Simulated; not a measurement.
# VF3K, BLYP: a self-consistent calculation at fixed positions

Program: an electronic-structure code (development build), plane waves with its own PAW datasets. The cell is a known structure type with other elements put in, at an estimated volume. It was generated, and needn't be a real material.

## Input

Lengths are in Å, energies in eV and positions fractional. Keys for the starting density, mixing and convergence are left out.

```yaml
crystal:
  lattice:
    - [4.1326615, 0.0, 0.0]
    - [0.0, 4.1326615, 0.0]
    - [0.0, 0.0, 4.1326615]
  atoms:
    - { symbol: V, position: [0.5, 0.5, 0.5] }
    - { symbol: F, position: [0.0, 0.5, 0.5] }
    - { symbol: F, position: [0.5, 0.0, 0.5] }
    - { symbol: F, position: [0.5, 0.5, 0.0] }
    - { symbol: K, position: [0.0, 0.0, 0.0] }
kpoints:
  mp_grid: { grid: [4, 4, 4], shift: [0.0, 0.0, 0.0] }
magnetization:
  spin_polarized: false
scf:
  occupations: { method: fermi_dirac, width: 0.0239 }
  lower_state_search: "off"
hamiltonian:
  pseudopotentials: { kind: paw }
  xc: blyp
basis:
  ecutwfc: 420
```

## Result

- Free energy: -6898.9646 eV per cell, -1379.7929 eV per atom (its zero depends on the PAW datasets)
- Energy extrapolated to zero smearing: -6898.9493 eV per cell
- Valence electrons: 43
- k-points at the start of the run: 10
- Spin: not polarised

Electrons near each atom are the smooth valence density's integral over a sphere (radii in Å: V 1.40, F 0.96, K 1.40). The spheres may overlap, only waves up to 11 Å⁻¹ are summed, and the values aren't ionic charges.

| Atom | Electrons |
|---|---|
| V 1 | 12.37 |
| F 2 | 6.73 |
| F 3 | 6.73 |
| F 4 | 6.73 |
| K 5 | 7.84 |

Long-wave Fourier components of the smooth valence density, as its integral over the cell times exp(-iG·r), in electrons:

| h k l | d, Å | Re | Im |
|---|---|---|---|
| 0 0 1 | 4.133 | -9.84 | 0.00 |
| 0 1 0 | 4.133 | -9.84 | 0.00 |
| 1 0 0 | 4.133 | -9.84 | 0.00 |
| 0 1 1 | 2.922 | 7.73 | 0.00 |
| 0 1 -1 | 2.922 | 7.73 | 0.00 |
| 1 0 1 | 2.922 | 7.73 | 0.00 |
| 1 0 -1 | 2.922 | 7.73 | 0.00 |
| 1 1 0 | 2.922 | 7.73 | 0.00 |
| 1 -1 0 | 2.922 | 7.73 | 0.00 |
| 1 1 1 | 2.386 | 11.1 | 0.00 |
| 1 1 -1 | 2.386 | 11.1 | 0.00 |
| 1 -1 1 | 2.386 | 11.1 | 0.00 |
| 1 -1 -1 | 2.386 | 11.1 | 0.00 |
| 0 0 2 | 2.066 | 21.5 | 0.00 |

This state isn't known to be the ground state.
